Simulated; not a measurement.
# C2K2, r2SCAN: a self-consistent calculation at fixed positions

Program: an electronic-structure code (development build), plane waves with its own PAW datasets. The cell is strained, with displaced atoms. It was generated, and needn't be a real material.

## Input

Lengths are in Å, energies in eV and positions fractional. Keys for the starting density, mixing and convergence are left out.

```yaml
crystal:
  lattice:
    - [-0.00415, 4.204918, -0.00417]
    - [4.013089, -2.106412, 0.003687]
    - [2.725901, 2.107611, -7.892426]
  atoms:
    - { symbol: C, position: [0.49803, 0.741468, 0.739129] }
    - { symbol: C, position: [0.510901, 0.246691, 0.241808] }
    - { symbol: K, position: [0.016717, 0.012771, 0.992896] }
    - { symbol: K, position: [0.964325, 0.489917, 0.510208] }
kpoints:
  mp_grid: { grid: [5, 5, 3], shift: [0.0, 0.5, 0.5] }
magnetization:
  spin_polarized: false
scf:
  occupations: { method: fermi_dirac }
  lower_state_search: "off"
hamiltonian:
  pseudopotentials: { kind: paw }
  xc: r2scan
basis:
  ecutwfc: 500
```

## Result

- Free energy: -3576.4183 eV per cell, -894.1046 eV per atom (its zero depends on the PAW datasets)
- Energy extrapolated to zero smearing: -3576.2443 eV per cell
- Valence electrons: 26
- k-points at the start of the run: 38
- Spin: not polarised

Electrons near each atom are the smooth valence density's integral over a sphere (radii in Å: C 1.06, K 1.40). The spheres may overlap, only waves up to 11 Å⁻¹ are summed, and the values aren't ionic charges.

| Atom | Electrons |
|---|---|
| C 1 | 3.04 |
| C 2 | 3.01 |
| K 3 | 7.82 |
| K 4 | 7.82 |

Long-wave Fourier components of the smooth valence density, as its integral over the cell times exp(-iG·r), in electrons:

| h k l | d, Å | Re | Im |
|---|---|---|---|
| 0 0 1 | 7.891 | -0.06 | 0.87 |
| 0 1 1 | 3.959 | 6.57 | -0.79 |
| 0 0 2 | 3.946 | 6.49 | -0.93 |
| 0 1 0 | 3.791 | -0.10 | -0.85 |
| 1 -1 0 | 3.716 | -0.06 | -1.08 |
| 1 0 1 | 3.711 | 0.34 | -1.31 |
| 1 -1 1 | 3.467 | 6.13 | 0.69 |
| 1 0 0 | 3.458 | 5.98 | 0.81 |
| 0 1 2 | 3.330 | 0.17 | 0.42 |
| 1 0 2 | 3.267 | 15.7 | 0.89 |
| 1 -1 -1 | 3.266 | 15.5 | 0.21 |
| 0 1 -1 | 3.051 | 14.6 | -0.09 |
| 1 -1 2 | 2.816 | 0.15 | 0.14 |
| 1 0 -1 | 2.808 | 0.02 | -2.03 |

This state isn't known to be the ground state.
